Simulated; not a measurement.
# S4GaInCd, PBE: a self-consistent calculation at fixed positions

Program: an electronic-structure code (development build), plane waves with its own PAW datasets. The cell is strained, with displaced atoms. It was generated, and needn't be a real material.

## Input

Lengths are in Å, energies in eV and positions fractional. Keys for the starting density, mixing and convergence are left out.

```yaml
crystal:
  lattice:
    - [4.025349, 0.054689, 0.016867]
    - [-1.965313, 3.358783, -0.015393]
    - [0.054822, -0.026121, 13.088446]
  atoms:
    - { symbol: S, position: [0.024125, 0.018495, 0.338637] }
    - { symbol: S, position: [0.305649, 0.669093, 0.096819] }
    - { symbol: Ga, position: [0.338391, 0.687446, 0.286043] }
    - { symbol: In, position: [0.35586, 0.693257, 0.809943] }
    - { symbol: Cd, position: [0.02679, 0.979635, 0.534407] }
    - { symbol: S, position: [0.66531, 0.351694, 0.929197] }
    - { symbol: S, position: [0.321758, 0.671311, 0.614574] }
kpoints:
  mp_grid: { grid: [5, 5, 2], shift: [0.0, 0.0, 0.5] }
magnetization:
  spin_polarized: false
scf:
  occupations: { method: fermi_dirac }
  lower_state_search: "off"
hamiltonian:
  pseudopotentials: { kind: paw }
  xc: pbe
basis:
  ecutwfc: 420
```

## Result

- Free energy: -21244.4048 eV per cell, -3034.9150 eV per atom (its zero depends on the PAW datasets)
- Energy extrapolated to zero smearing: -21244.3404 eV per cell
- Valence electrons: 70
- k-points at the start of the run: 25
- Spin: not polarised

Electrons near each atom are the smooth valence density's integral over a sphere (radii in Å: S 1.32, Ga 1.40, In 1.40, Cd 1.40). The spheres may overlap, only waves up to 11 Å⁻¹ are summed, and the values aren't ionic charges.

| Atom | Electrons |
|---|---|
| S 1 | 5.38 |
| S 2 | 4.95 |
| Ga 3 | 11.99 |
| In 4 | 11.29 |
| Cd 5 | 18.82 |
| S 6 | 5.02 |
| S 7 | 5.42 |

Long-wave Fourier components of the smooth valence density, as its integral over the cell times exp(-iG·r), in electrons:

| h k l | d, Å | Re | Im |
|---|---|---|---|
| 0 0 1 | 13.088 | -14.6 | 1.56 |
| 0 0 2 | 6.544 | 1.11 | 3.76 |
| 0 0 3 | 4.363 | -8.96 | 16.9 |
| 1 0 0 | 3.502 | 3.22 | -21.1 |
| 1 -1 0 | 3.418 | 2.01 | 12.6 |
| 1 0 1 | 3.387 | -20.3 | 3.86 |
| 0 1 0 | 3.385 | 6.10 | 21.1 |
| 1 0 -1 | 3.378 | -14.8 | 4.68 |
| 1 -1 1 | 3.315 | -13.8 | 3.56 |
| 1 -1 -1 | 3.300 | -19.2 | 1.25 |
| 0 1 -1 | 3.281 | -18.8 | -3.27 |
| 0 1 1 | 3.274 | -15.6 | -2.39 |
| 0 0 4 | 3.272 | 7.53 | -28.4 |
| 1 0 2 | 3.094 | 17.9 | 2.17 |

This state isn't known to be the ground state.
